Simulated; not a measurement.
# F6Ti2Hg2, PBE +U: a self-consistent calculation at fixed positions

Program: an electronic-structure code (development build), plane waves with its own PAW datasets. The cell is a known structure type with other elements put in, at an estimated volume. It was generated, and needn't be a real material.

## Input

Lengths are in Å, energies in eV and positions fractional. Keys for the starting density, mixing and convergence are left out.

```yaml
crystal:
  lattice:
    - [2.800935, -4.851361, 0.0]
    - [-2.800935, 1.617117, 4.723347]
    - [-2.800935, -4.851361, 0.0]
  atoms:
    - { symbol: F, position: [0.915, 0.75, 0.335] }
    - { symbol: F, position: [0.085, 0.75, 0.75] }
    - { symbol: F, position: [0.5, 0.75, 0.165] }
    - { symbol: F, position: [0.915, 0.25, 0.25] }
    - { symbol: F, position: [0.085, 0.25, 0.665] }
    - { symbol: F, position: [0.5, 0.25, 0.835] }
    - { symbol: Ti, position: [0.0, 0.0, 0.0], spin: 1.0 }
    - { symbol: Ti, position: [0.0, 0.5, 0.5], spin: 1.0 }
    - { symbol: Hg, position: [0.5, 0.75, 0.75] }
    - { symbol: Hg, position: [0.5, 0.25, 0.25] }
kpoints:
  mp_grid: { grid: [5, 4, 4], shift: [0.5, 0.5, 0.5] }
magnetization:
  spin_polarized: true
scf:
  occupations: { method: fermi_dirac }
hamiltonian:
  pseudopotentials: { kind: paw }
  xc: pbe
  hubbard:
    sites: [{ species: Ti, l: d, u_eff: 4.44 }]
    projectors: all-electron-ortho-atomic
basis:
  ecutwfc: 420
```

## Result

- Free energy: -37474.9360 eV per cell, -3747.4936 eV per atom (its zero depends on the PAW datasets)
- Energy extrapolated to zero smearing: -37474.8693 eV per cell
- Valence electrons: 106
- k-points at the start of the run: 40
- Spin: collinear
- Total spin moment of the cell: about 2.8 μB

Electrons near each atom are the smooth valence density's integral over a sphere (radii in Å: F 0.96, Ti 1.40, Hg 1.40). The spheres may overlap, only waves up to 11 Å⁻¹ are summed, and the values aren't ionic charges. The spin moments are the program's own, from other spheres that don't overlap.

| Atom | Electrons | Spin moment, μB |
|---|---|---|
| F 1 | 6.76 | -0.01 |
| F 2 | 6.76 | -0.01 |
| F 3 | 6.76 | 0.00 |
| F 4 | 6.76 | -0.01 |
| F 5 | 6.76 | -0.01 |
| F 6 | 6.76 | 0.00 |
| Ti 7 | 10.96 | 0.84 |
| Ti 8 | 11.22 | 1.28 |
| Hg 9 | 18.62 | -0.01 |
| Hg 10 | 18.62 | -0.01 |

Long-wave Fourier components of the smooth valence density, as its integral over the cell times exp(-iG·r), in electrons:

| h k l | d, Å | Re | Im |
|---|---|---|---|
| 0 1 0 | 4.723 | -0.20 | 0.00 |
| 1 0 1 | 4.590 | -0.20 | 0.00 |
| 0 0 1 | 4.590 | -0.20 | 0.00 |
| 1 -1 0 | 4.590 | -0.18 | 0.00 |
| 0 1 1 | 4.003 | -4.31 | 0.00 |
| 1 -1 1 | 4.003 | -4.27 | 0.00 |
| 1 0 0 | 4.003 | -4.35 | 0.00 |
| 0 1 -1 | 2.861 | 30.4 | 0.00 |
| 1 1 1 | 2.861 | 30.3 | 0.00 |
| 1 -2 0 | 2.861 | 30.5 | 0.00 |
| 1 0 2 | 2.801 | 24.2 | 0.00 |
| 2 -1 1 | 2.801 | 24.3 | 0.00 |
| 1 -1 -1 | 2.801 | 24.3 | 0.00 |
| 0 2 1 | 2.447 | -0.21 | 0.00 |

This state isn't known to be the ground state.
